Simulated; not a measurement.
# GaHSnCa, a composed functional: a self-consistent calculation at fixed positions

Program: an electronic-structure code (development build), plane waves with its own PAW datasets. The cell is a known structure type with other elements put in, at an estimated volume. It was generated, and needn't be a real material.

## Input

Lengths are in Å, energies in eV and positions fractional. Keys for the starting density, mixing and convergence are left out.

```yaml
crystal:
  lattice:
    - [2.16107, 3.743077, 0.0]
    - [-2.16107, 3.743077, 0.0]
    - [0.0, 0.0, 4.997496]
  atoms:
    - { symbol: Ga, position: [0.6667, 0.6666, 0.5652] }
    - { symbol: H, position: [0.6667, 0.6666, 0.9293] }
    - { symbol: Sn, position: [0.3333, 0.3334, 0.4243] }
    - { symbol: Ca, position: [0.0, 0.0, 0.0] }
kpoints:
  mp_grid: { grid: [5, 5, 4], shift: [0.0, 0.0, 0.0] }
magnetization:
  spin_polarized: false
scf:
  occupations: { method: fermi_dirac, width: 0.0328 }
  lower_state_search: "off"
hamiltonian:
  pseudopotentials: { kind: paw }
  xc: { exchange: { rpw86: 0.8, pbe: 0.2 }, correlation: lyp }
basis:
  ecutwfc: 420
```

## Result

- Free energy: -11717.7434 eV per cell, -2929.4359 eV per atom (its zero depends on the PAW datasets)
- Energy extrapolated to zero smearing: -11717.7434 eV per cell
- Valence electrons: 38
- k-points at the start of the run: 33
- Spin: not polarised

Electrons near each atom are the smooth valence density's integral over a sphere (radii in Å: Ga 1.40, H 0.66, Sn 1.40, Ca 1.40). The spheres may overlap, only waves up to 11 Å⁻¹ are summed, and the values aren't ionic charges.

| Atom | Electrons |
|---|---|
| Ga 1 | 12.27 |
| H 2 | 0.67 |
| Sn 3 | 12.56 |
| Ca 4 | 8.41 |

Long-wave Fourier components of the smooth valence density, as its integral over the cell times exp(-iG·r), in electrons:

| h k l | d, Å | Re | Im |
|---|---|---|---|
| 0 0 1 | 4.997 | -11.8 | -0.35 |
| 0 1 0 | 3.743 | -3.87 | 1.06 |
| 1 0 0 | 3.743 | -3.85 | 1.07 |
| 1 1 0 | 3.743 | -3.85 | -1.07 |
| 0 1 1 | 2.996 | 6.37 | -0.44 |
| 0 1 -1 | 2.996 | 19.8 | -0.28 |
| 1 0 1 | 2.996 | 6.36 | -0.44 |
| 1 0 -1 | 2.996 | 19.7 | -0.28 |
| 1 1 1 | 2.996 | 19.7 | 0.28 |
| 1 1 -1 | 2.996 | 6.36 | 0.44 |
| 0 0 2 | 2.499 | 14.7 | 0.03 |
| 1 2 0 | 2.161 | 17.6 | 0.00 |
| 1 -1 0 | 2.161 | 17.6 | 0.00 |
| 2 1 0 | 2.161 | 17.6 | 0.00 |

This state isn't known to be the ground state.
